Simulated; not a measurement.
# BTmRh3, LDA: a self-consistent calculation at fixed positions

Program: an electronic-structure code (development build), plane waves with its own PAW datasets. The cell is strained, with displaced atoms. It was generated, and needn't be a real material.

## Input

Lengths are in Å, energies in eV and positions fractional. Keys for the starting density, mixing and convergence are left out.

```yaml
crystal:
  lattice:
    - [4.159961, 0.00303, -0.006324]
    - [0.00303, 4.157365, -0.002765]
    - [-0.006324, -0.002765, 4.152103]
  atoms:
    - { symbol: B, position: [0.508744, 0.482878, 0.47106] }
    - { symbol: Tm, position: [0.015389, 0.008627, 0.012731] }
    - { symbol: Rh, position: [0.96551, 0.515131, 0.498389] }
    - { symbol: Rh, position: [0.487105, 0.01371, 0.491217] }
    - { symbol: Rh, position: [0.507132, 0.507167, 0.977328] }
kpoints:
  mp_grid: { grid: [4, 4, 4], shift: [0.5, 0.5, 0.5] }
magnetization:
  spin_polarized: false
scf:
  occupations: { method: fermi_dirac, width: 0.0335 }
  lower_state_search: "off"
hamiltonian:
  pseudopotentials: { kind: paw }
  xc: lda
basis:
  ecutwfc: 420
```

## Result

- Free energy: -31670.2792 eV per cell, -6334.0558 eV per atom (its zero depends on the PAW datasets)
- Energy extrapolated to zero smearing: -31670.2288 eV per cell
- Valence electrons: 77
- k-points at the start of the run: 32
- Spin: not polarised

Electrons near each atom are the smooth valence density's integral over a sphere (radii in Å: B 1.15, Tm 1.40, Rh 1.40). The spheres may overlap, only waves up to 11 Å⁻¹ are summed, and the values aren't ionic charges.

| Atom | Electrons |
|---|---|
| B 1 | 3.66 |
| Tm 2 | 21.03 |
| Rh 3 | 16.53 |
| Rh 4 | 16.54 |
| Rh 5 | 16.50 |

Long-wave Fourier components of the smooth valence density, as its integral over the cell times exp(-iG·r), in electrons:

| h k l | d, Å | Re | Im |
|---|---|---|---|
| 1 0 0 | 4.160 | 2.90 | 0.72 |
| 0 1 0 | 4.157 | 3.26 | -0.52 |
| 0 0 1 | 4.152 | 3.11 | -0.82 |
| 1 0 -1 | 2.943 | 6.70 | -0.55 |
| 1 1 0 | 2.943 | 6.20 | -4.45 |
| 0 1 -1 | 2.940 | 6.56 | 2.67 |
| 1 -1 0 | 2.938 | 6.97 | -5.93 |
| 0 1 1 | 2.936 | 6.15 | -3.26 |
| 1 0 1 | 2.934 | 6.31 | -4.57 |
| 1 1 -1 | 2.404 | 37.9 | -2.36 |
| 1 -1 -1 | 2.400 | 37.7 | 3.15 |
| 1 1 1 | 2.397 | 37.7 | -1.29 |
| 1 -1 1 | 2.397 | 37.3 | 4.18 |
| 2 0 0 | 2.080 | 32.7 | 1.11 |

This state isn't known to be the ground state.
